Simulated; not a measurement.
# RbSbF6, a composed functional: a self-consistent calculation at fixed positions

Program: an electronic-structure code (development build), plane waves with its own PAW datasets. The cell is a known structure type with other elements put in, at an estimated volume, with no exact symmetry. It was generated, and needn't be a real material.

## Input

Lengths are in Å, energies in eV and positions fractional. Keys for the starting density, mixing and convergence are left out.

```yaml
crystal:
  lattice:
    - [3.83636672, 2.06245795, 2.72308438]
    - [-4.05658092, 2.34430017, 2.80559593]
    - [0.13397544, -4.39228317, 2.7523458]
  atoms:
    - { symbol: Rb, position: [0.487177, 0.520633, 0.508444] }
    - { symbol: Sb, position: [0.01776, 0.005268, 0.006366] }
    - { symbol: F, position: [0.202916, 0.283024, 0.925407] }
    - { symbol: F, position: [0.924523, 0.18511, 0.285012] }
    - { symbol: F, position: [0.288091, 0.915058, 0.206597] }
    - { symbol: F, position: [0.816785, 0.722079, 0.083164] }
    - { symbol: F, position: [0.093749, 0.792521, 0.717293] }
    - { symbol: F, position: [0.720905, 0.092614, 0.788593] }
kpoints:
  mp_grid: { grid: [4, 4, 4], shift: [0.0, 0.5, 0.0] }
magnetization:
  spin_polarized: false
scf:
  occupations: { method: fermi_dirac, width: 0.0102 }
  lower_state_search: "off"
hamiltonian:
  pseudopotentials: { kind: paw }
  xc: { exchange: { slater: 0.61, b88: 0.39 }, correlation: pbe }
basis:
  ecutwfc: 420
```

## Result

- Free energy: -14322.8903 eV per cell, -1790.3613 eV per atom (its zero depends on the PAW datasets)
- Energy extrapolated to zero smearing: -14322.8903 eV per cell
- Valence electrons: 66
- k-points at the start of the run: 32
- Spin: not polarised

Electrons near each atom are the smooth valence density's integral over a sphere (radii in Å: Rb 1.40, Sb 1.40, F 0.96). The spheres may overlap, only waves up to 11 Å⁻¹ are summed, and the values aren't ionic charges.

| Atom | Electrons |
|---|---|
| Rb 1 | 7.42 |
| Sb 2 | 15.05 |
| F 3 | 6.78 |
| F 4 | 6.81 |
| F 5 | 6.75 |
| F 6 | 6.75 |
| F 7 | 6.74 |
| F 8 | 6.68 |

Long-wave Fourier components of the smooth valence density, as the integral over the cell of the density times exp(-iG·r), in electrons:

| h k l | d, Å | Re | Im |
|---|---|---|---|
| 0 1 0 | 5.392 | 18.3 | 0.58 |
| 0 0 1 | 5.147 | 17.2 | -0.32 |
| 1 0 0 | 5.099 | 18.1 | -2.61 |
| 0 1 -1 | 3.958 | 14.8 | 0.51 |
| 1 -1 0 | 3.938 | 15.2 | 0.20 |
| 1 0 -1 | 3.720 | 16.1 | 0.01 |
| 1 0 1 | 3.531 | 15.3 | -2.18 |
| 0 1 1 | 3.525 | 15.0 | -2.57 |
| 1 1 0 | 3.508 | 15.9 | -0.80 |
| 1 -1 1 | 3.196 | 11.5 | -3.85 |
| 1 -1 -1 | 3.063 | 11.3 | -0.53 |
| 1 1 -1 | 3.061 | 10.2 | -1.05 |
| 1 1 1 | 2.760 | -20.7 | 0.01 |
| 0 2 0 | 2.696 | -1.54 | -2.47 |

This state isn't known to be the ground state.
